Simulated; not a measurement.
# CoSc3C4B, r2SCAN +U: a self-consistent calculation at fixed positions

Program: an electronic-structure code (development build), plane waves with its own PAW datasets. The cell is a crystal's, with a point defect. It was generated, and needn't be a real material.

## Input

Lengths are in Å, energies in eV and positions fractional. Keys for the starting density, mixing and convergence are left out.

```yaml
crystal:
  lattice:
    - [-0.067016, 4.530008, 0.046607]
    - [3.43943, -0.052027, -0.027709]
    - [1.735147, 2.175086, -6.138792]
  atoms:
    - { symbol: Co, position: [0.993383, 0.469998, 0.015131] }
    - { symbol: Sc, position: [0.519585, 0.021574, 0.98851] }
    - { symbol: Sc, position: [0.788726, 0.813874, 0.385462] }
    - { symbol: Sc, position: [0.185419, 0.232226, 0.615004] }
    - { symbol: C, position: [0.434426, 0.622725, 0.759896] }
    - { symbol: C, position: [0.831513, 0.674257, 0.740266] }
    - { symbol: C, position: [0.510835, 0.402853, 0.248257] }
    - { symbol: C, position: [0.242545, 0.411004, 0.246358] }
    - { symbol: B, position: [0.330183, 0.90785, 0.340341] }
kpoints:
  mp_grid: { grid: [4, 6, 3], shift: [0.0, 0.5, 0.5] }
magnetization:
  spin_polarized: false
scf:
  occupations: { method: fermi_dirac }
  lower_state_search: "off"
hamiltonian:
  pseudopotentials: { kind: paw }
  xc: r2scan
  hubbard:
    projectors: all-electron-ortho-atomic
    sites: [{ species: Co, l: d, u_eff: 5.18 }]
basis:
  ecutwfc: 500
```

## Result

- Free energy: -12711.1699 eV per cell, -1412.3522 eV per atom (its zero depends on the PAW datasets)
- Energy extrapolated to zero smearing: -12711.0992 eV per cell
- Valence electrons: 69
- k-points at the start of the run: 36
- Spin: not polarised

Electrons near each atom are the smooth valence density's integral over a sphere (radii in Å: Co 1.39, Sc 1.40, C 1.06, B 1.15). The spheres may overlap, only waves up to 11 Å⁻¹ are summed, and the values aren't ionic charges.

| Atom | Electrons |
|---|---|
| Co 1 | 16.93 |
| Sc 2 | 9.95 |
| Sc 3 | 9.88 |
| Sc 4 | 9.98 |
| C 5 | 3.74 |
| C 6 | 3.76 |
| C 7 | 4.70 |
| C 8 | 4.65 |
| B 9 | 3.27 |

Eigenvalues of the Hubbard occupation matrices (for one spin):

- Co 1 3d: 0.33 0.84 0.91 0.92 0.95

Long-wave Fourier components of the smooth valence density, as its integral over the cell times exp(-iG·r), in electrons:

| h k l | d, Å | Re | Im |
|---|---|---|---|
| 0 0 1 | 6.147 | 9.69 | -2.80 |
| 1 0 0 | 4.277 | 6.49 | -1.23 |
| 1 0 1 | 4.221 | 7.19 | 3.27 |
| 0 1 1 | 3.324 | -7.30 | -3.11 |
| 0 1 0 | 3.298 | -8.72 | -1.65 |
| 0 0 2 | 3.073 | 10.5 | -0.37 |
| 1 0 -1 | 3.069 | -0.26 | 0.75 |
| 1 0 2 | 3.008 | -0.33 | -2.43 |
| 1 -1 0 | 2.778 | -2.75 | 4.53 |
| 1 1 1 | 2.700 | -3.50 | -1.44 |
| 0 1 2 | 2.654 | -11.7 | 1.48 |
| 0 1 -1 | 2.614 | -10.7 | -3.91 |
| 1 -1 -1 | 2.556 | -23.9 | -0.39 |
| 1 -1 1 | 2.508 | -24.3 | 0.92 |

This state isn't known to be the ground state.
